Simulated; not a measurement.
# Be2La, r2SCAN: a self-consistent calculation at fixed positions

Program: an electronic-structure code (development build), plane waves with its own PAW datasets. The cell is a known structure type with other elements put in, at an estimated volume. It was generated, and needn't be a real material.

## Input

Lengths are in Å, energies in eV and positions fractional. Keys for the starting density, mixing and convergence are left out.

```yaml
crystal:
  lattice:
    - [0.0, 3.785542, 0.0]
    - [3.785542, 0.0, 0.0]
    - [1.892771, 1.892771, -4.572149]
  atoms:
    - { symbol: Be, position: [0.75, 0.25, 0.5] }
    - { symbol: Be, position: [0.25, 0.75, 0.5] }
    - { symbol: La, position: [0.0, 0.0, 0.0] }
kpoints:
  mp_grid: { grid: [5, 5, 4], shift: [0.0, 0.0, 0.5] }
magnetization:
  spin_polarized: false
scf:
  occupations: { method: fermi_dirac }
  lower_state_search: "off"
hamiltonian:
  pseudopotentials: { kind: paw }
  xc: r2scan
basis:
  ecutwfc: 500
```

## Result

- Free energy: -6448.9583 eV per cell, -2149.6528 eV per atom (its zero depends on the PAW datasets)
- Energy extrapolated to zero smearing: -6448.9293 eV per cell
- Valence electrons: 15
- k-points at the start of the run: 30
- Spin: not polarised

Electrons near each atom are the smooth valence density's integral over a sphere (radii in Å: Be 1.31, La 1.40). The spheres may overlap, only waves up to 11 Å⁻¹ are summed, and the values aren't ionic charges.

| Atom | Electrons |
|---|---|
| Be 1 | 1.53 |
| Be 2 | 1.53 |
| La 3 | 8.27 |

Long-wave Fourier components of the smooth valence density, as its integral over the cell times exp(-iG·r), in electrons:

| h k l | d, Å | Re | Im |
|---|---|---|---|
| 0 0 1 | 4.572 | 4.34 | 0.00 |
| 0 1 0 | 3.498 | 5.00 | 0.00 |
| 0 1 1 | 3.498 | 5.01 | 0.00 |
| 1 0 0 | 3.498 | 5.00 | 0.00 |
| 1 0 1 | 3.498 | 5.01 | 0.00 |
| 1 1 1 | 2.677 | 2.58 | 0.00 |
| 1 -1 0 | 2.677 | 2.56 | 0.00 |
| 0 1 2 | 2.374 | 2.53 | 0.00 |
| 0 1 -1 | 2.374 | 2.53 | 0.00 |
| 1 0 2 | 2.374 | 2.53 | 0.00 |
| 1 0 -1 | 2.374 | 2.53 | 0.00 |
| 1 1 0 | 2.310 | 2.46 | 0.00 |
| 1 1 2 | 2.310 | 2.45 | 0.00 |
| 1 -1 1 | 2.310 | 2.46 | 0.00 |

This state isn't known to be the ground state.
